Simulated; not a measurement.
# YO, r2SCAN: a self-consistent calculation at fixed positions

Program: an electronic-structure code (development build), plane waves with its own PAW datasets. The cell is a known structure type with other elements put in, at an estimated volume. It was generated, and needn't be a real material.

## Input

Lengths are in Å, energies in eV and positions fractional. Keys for the starting density, mixing and convergence are left out.

```yaml
crystal:
  lattice:
    - [0.0, 2.469242, 2.469242]
    - [2.469242, 0.0, 2.469242]
    - [2.469242, 2.469242, 0.0]
  atoms:
    - { symbol: "Y", position: [0.5, 0.5, 0.5] }
    - { symbol: O, position: [0.0, 0.0, 0.0] }
kpoints:
  mp_grid: { grid: [6, 6, 6], shift: [0.0, 0.0, 0.0] }
magnetization:
  spin_polarized: false
scf:
  occupations: { method: fermi_dirac }
  lower_state_search: "off"
hamiltonian:
  pseudopotentials: { kind: paw }
  xc: r2scan
basis:
  ecutwfc: 500
```

## Result

- Free energy: -4431.6672 eV per cell, -2215.8336 eV per atom (its zero depends on the PAW datasets)
- Energy extrapolated to zero smearing: -4431.6571 eV per cell
- Valence electrons: 17
- k-points at the start of the run: 16
- Spin: not polarised

Electrons near each atom are the smooth valence density's integral over a sphere (radii in Å: Y 1.40, O 0.95). The spheres may overlap, only waves up to 11 Å⁻¹ are summed, and the values aren't ionic charges.

| Atom | Electrons |
|---|---|
| Y 1 | 9.00 |
| O 2 | 5.68 |

Long-wave Fourier components of the smooth valence density, as the integral over the cell of the density times exp(-iG·r), in electrons:

| h k l | d, Å | Re | Im |
|---|---|---|---|
| 0 0 1 | 2.851 | -0.61 | 0.00 |
| 0 1 0 | 2.851 | -0.61 | 0.00 |
| 1 0 0 | 2.851 | -0.61 | 0.00 |
| 1 1 1 | 2.851 | -0.61 | 0.00 |
| 0 1 1 | 2.469 | 7.98 | 0.00 |
| 1 0 1 | 2.469 | 7.98 | 0.00 |
| 1 1 0 | 2.469 | 7.98 | 0.00 |
| 1 2 1 | 1.746 | 4.46 | 0.00 |
| 2 1 1 | 1.746 | 4.46 | 0.00 |
| 0 1 -1 | 1.746 | 4.46 | 0.00 |
| 1 0 -1 | 1.746 | 4.46 | 0.00 |
| 1 1 2 | 1.746 | 4.46 | 0.00 |
| 1 -1 0 | 1.746 | 4.46 | 0.00 |
| 0 1 2 | 1.489 | 0.53 | 0.00 |

This state isn't known to be the ground state.
